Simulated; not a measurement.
# Y2O4Cu2, PBE with spin-orbit coupling: a self-consistent calculation at fixed positions

Program: an electronic-structure code (development build), plane waves with its own PAW datasets. The cell matches entry 1531596 of the Crystallography Open Database, at 1.003 times its volume per atom.

## Input

Lengths are in Å, energies in eV and positions fractional. Keys for the starting density, mixing and convergence are left out.

```yaml
crystal:
  lattice:
    - [1.770905, 3.067294, 0.0]
    - [-1.770905, 3.067294, 0.0]
    - [0.0, 0.0, 11.413024]
  atoms:
    - { symbol: "Y", position: [0.0, 0.0, 0.0] }
    - { symbol: "Y", position: [0.0, 0.0, 0.5] }
    - { symbol: O, position: [0.3333, 0.3334, 0.0905] }
    - { symbol: O, position: [0.6666, 0.6667, 0.5905] }
    - { symbol: O, position: [0.3333, 0.3334, 0.4095] }
    - { symbol: O, position: [0.6667, 0.6667, 0.9095] }
    - { symbol: Cu, position: [0.3333, 0.3334, 0.25], spin: 1, spin_axis: [0.0, 0.0, 1.0] }
    - { symbol: Cu, position: [0.6666, 0.6667, 0.75], spin: 1, spin_axis: [0.0, 0.0, 1.0] }
kpoints:
  mp_grid: { grid: [6, 6, 2], shift: [0.0, 0.0, 0.0] }
magnetization:
  noncollinear: true
  spin_orbit: true
scf:
  occupations: { method: fermi_dirac }
hamiltonian:
  pseudopotentials: { kind: paw_fr }
  xc: pbe
basis:
  ecutwfc: 420
```

## Result

- Free energy: -23228.8297 eV per cell, -2903.6037 eV per atom (its zero depends on the PAW datasets)
- Energy extrapolated to zero smearing: -23228.8297 eV per cell
- Valence electrons: 84
- k-points at the start of the run: 72
- Spin: spinor wavefunctions, with every site's spin moment under 0.01 μB

Electrons near each atom are the smooth valence density's integral over a sphere (radii in Å: Y 1.40, O 0.95, Cu 1.40). The spheres may overlap, only waves up to 11 Å⁻¹ are summed, and the values aren't ionic charges.

| Atom | Electrons |
|---|---|
| Y 1 | 9.02 |
| Y 2 | 9.02 |
| O 3 | 5.74 |
| O 4 | 5.74 |
| O 5 | 5.74 |
| O 6 | 5.74 |
| Cu 7 | 19.05 |
| Cu 8 | 19.05 |

Long-wave Fourier components of the smooth valence density, as its integral over the cell times exp(-iG·r), in electrons:

| h k l | d, Å | Re | Im |
|---|---|---|---|
| 0 0 2 | 5.707 | -8.37 | 0.00 |
| 0 1 0 | 3.067 | -13.1 | 0.01 |
| 1 0 0 | 3.067 | -13.1 | -0.01 |
| 1 1 0 | 3.067 | -13.1 | 0.00 |
| 0 1 1 | 2.962 | -33.4 | 0.01 |
| 0 1 -1 | 2.962 | 33.4 | -0.01 |
| 1 0 1 | 2.962 | -33.4 | -0.01 |
| 1 0 -1 | 2.962 | 33.4 | 0.01 |
| 1 1 1 | 2.962 | 33.4 | 0.00 |
| 1 1 -1 | 2.962 | -33.4 | 0.00 |
| 0 0 4 | 2.853 | 27.3 | 0.00 |
| 0 1 2 | 2.702 | 19.6 | 0.00 |
| 0 1 -2 | 2.702 | 19.6 | 0.00 |
| 1 0 2 | 2.702 | 19.6 | 0.01 |

This state isn't known to be the ground state.
